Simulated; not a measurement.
# SeO4Zn, a composed functional: a self-consistent calculation at fixed positions

Program: an electronic-structure code (development build), plane waves with its own PAW datasets. The cell is a known structure type with other elements put in, then strained and with its atoms displaced. It was generated, and needn't be a real material.

## Input

Lengths are in Å, energies in eV and positions fractional. Keys for the starting density, mixing and convergence are left out.

```yaml
crystal:
  lattice:
    - [-0.048548, 3.735846, 3.614072]
    - [3.657722, 0.014023, 3.551501]
    - [3.74234, 3.757894, -0.070595]
  atoms:
    - { symbol: Se, position: [0.005976, 0.988525, 0.016537] }
    - { symbol: O, position: [0.8845, 0.861815, 0.881361] }
    - { symbol: O, position: [0.831094, 0.890872, 0.398245] }
    - { symbol: O, position: [0.33945, 0.920866, 0.888294] }
    - { symbol: O, position: [0.873804, 0.357666, 0.910474] }
    - { symbol: Zn, position: [0.728434, 0.778234, 0.740604] }
kpoints:
  mp_grid: { grid: [4, 4, 4], shift: [0.0, 0.0, 0.0] }
magnetization:
  spin_polarized: false
scf:
  occupations: { method: fermi_dirac, width: 0.0483 }
  lower_state_search: "off"
hamiltonian:
  pseudopotentials: { kind: paw }
  xc: { exchange: r2scan, correlation: pbe }
basis:
  ecutwfc: 500
```

## Result

- Free energy: -11066.9574 eV per cell, -1844.4929 eV per atom (its zero depends on the PAW datasets)
- Energy extrapolated to zero smearing: -11066.9574 eV per cell
- Valence electrons: 52
- k-points at the start of the run: 36
- Spin: not polarised

Electrons near each atom are the smooth valence density's integral over a sphere (radii in Å: Se 1.40, O 0.95, Zn 1.40). The spheres may overlap, only waves up to 11 Å⁻¹ are summed, and the values aren't ionic charges.

| Atom | Electrons |
|---|---|
| Se 1 | 19.73 |
| O 2 | 6.09 |
| O 3 | 6.18 |
| O 4 | 6.36 |
| O 5 | 6.11 |
| Zn 6 | 15.23 |

Long-wave Fourier components of the smooth valence density, as its integral over the cell times exp(-iG·r), in electrons:

| h k l | d, Å | Re | Im |
|---|---|---|---|
| 0 0 1 | 4.333 | 20.1 | 15.1 |
| 1 0 0 | 4.299 | 18.7 | 16.7 |
| 1 1 1 | 4.222 | 19.1 | -18.7 |
| 0 1 0 | 4.201 | 22.8 | 16.1 |
| 1 0 1 | 3.740 | 5.60 | -3.42 |
| 0 1 1 | 3.722 | 2.38 | 0.47 |
| 1 1 0 | 3.616 | 1.74 | 0.75 |
| 1 1 2 | 2.651 | 17.0 | -2.63 |
| 1 0 -1 | 2.642 | 17.7 | -0.93 |
| 1 -1 0 | 2.626 | 17.1 | 0.65 |
| 0 1 -1 | 2.602 | 17.0 | -2.03 |
| 2 1 1 | 2.597 | 16.9 | 1.01 |
| 1 2 1 | 2.548 | 16.5 | -3.45 |
| 0 1 2 | 2.269 | 4.63 | -2.10 |

This state isn't known to be the ground state.
